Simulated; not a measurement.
# Br8In3Cs2, PBE: a self-consistent calculation at fixed positions

Program: an electronic-structure code (development build), plane waves with its own PAW datasets. The cell is a slab in vacuum. It was generated, and needn't be a real material.

## Input

Lengths are in Å, energies in eV and positions fractional. Keys for the starting density, mixing and convergence are left out.

```yaml
crystal:
  lattice:
    - [7.164147, 0.0, 0.0]
    - [1.071682, -10.641499, 0.0]
    - [0.0, 0.0, 15.273357]
  atoms:
    - { symbol: Br, position: [0.153343, 0.446166, 0.137597] }
    - { symbol: Br, position: [0.237265, 0.755029, 0.291311] }
    - { symbol: In, position: [0.430604, 0.562084, 0.363057] }
    - { symbol: In, position: [0.293569, 0.684596, 0.127739] }
    - { symbol: In, position: [0.172176, 0.038388, 0.09363] }
    - { symbol: Cs, position: [0.670132, 0.320858, 0.136194] }
    - { symbol: Cs, position: [0.733993, 0.843376, 0.234291] }
    - { symbol: Br, position: [0.037881, 0.10932, 0.237838] }
    - { symbol: Br, position: [0.546172, 0.02314, 0.037169] }
    - { symbol: Br, position: [0.250102, 0.353096, 0.373845] }
    - { symbol: Br, position: [0.051861, 0.823582, 0.036667] }
    - { symbol: Br, position: [0.792481, 0.522259, 0.314272] }
    - { symbol: Br, position: [0.612933, 0.637164, 0.063145] }
kpoints:
  mp_grid: { grid: [3, 2, 1], shift: [0.0, 0.0, 0.0] }
magnetization:
  spin_polarized: false
scf:
  occupations: { method: fermi_dirac }
  lower_state_search: "off"
hamiltonian:
  pseudopotentials: { kind: paw }
  xc: pbe
basis:
  ecutwfc: 420
```

## Result

- Free energy: -50411.3838 eV per cell, -3877.7988 eV per atom (its zero depends on the PAW datasets)
- Energy extrapolated to zero smearing: -50411.2745 eV per cell
- Valence electrons: 113
- k-points at the start of the run: 4
- Spin: not polarised

Electrons near each atom are the smooth valence density's integral over a sphere (radii in Å: Br 1.40, In 1.40, Cs 1.40). The spheres may overlap, only waves up to 11 Å⁻¹ are summed, and the values aren't ionic charges.

| Atom | Electrons |
|---|---|
| Br 1 | 6.00 |
| Br 2 | 6.10 |
| In 3 | 11.35 |
| In 4 | 11.41 |
| In 5 | 11.41 |
| Cs 6 | 6.68 |
| Cs 7 | 6.68 |
| Br 8 | 6.10 |
| Br 9 | 6.02 |
| Br 10 | 6.00 |
| Br 11 | 6.09 |
| Br 12 | 6.03 |
| Br 13 | 6.08 |

Long-wave Fourier components of the smooth valence density, as its integral over the cell times exp(-iG·r), in electrons:

| h k l | d, Å | Re | Im |
|---|---|---|---|
| 0 0 1 | 15.273 | 32.6 | -75.7 |
| 0 1 0 | 10.642 | -9.67 | 17.9 |
| 0 1 1 | 8.731 | 29.9 | 18.7 |
| 0 1 -1 | 8.731 | 7.29 | -3.80 |
| 0 0 2 | 7.637 | -7.17 | -22.7 |
| 1 0 0 | 7.128 | -5.45 | -21.6 |
| 1 0 1 | 6.459 | -9.47 | -2.89 |
| 1 0 -1 | 6.459 | 18.0 | -6.15 |
| 1 1 0 | 6.217 | 21.5 | -7.27 |
| 0 1 2 | 6.204 | 10.2 | -18.7 |
| 0 1 -2 | 6.204 | 5.29 | 16.1 |
| 1 1 1 | 5.758 | -1.04 | -21.3 |
| 1 1 -1 | 5.758 | 10.7 | 11.1 |
| 1 -1 0 | 5.666 | 9.93 | 6.74 |

This state isn't known to be the ground state.
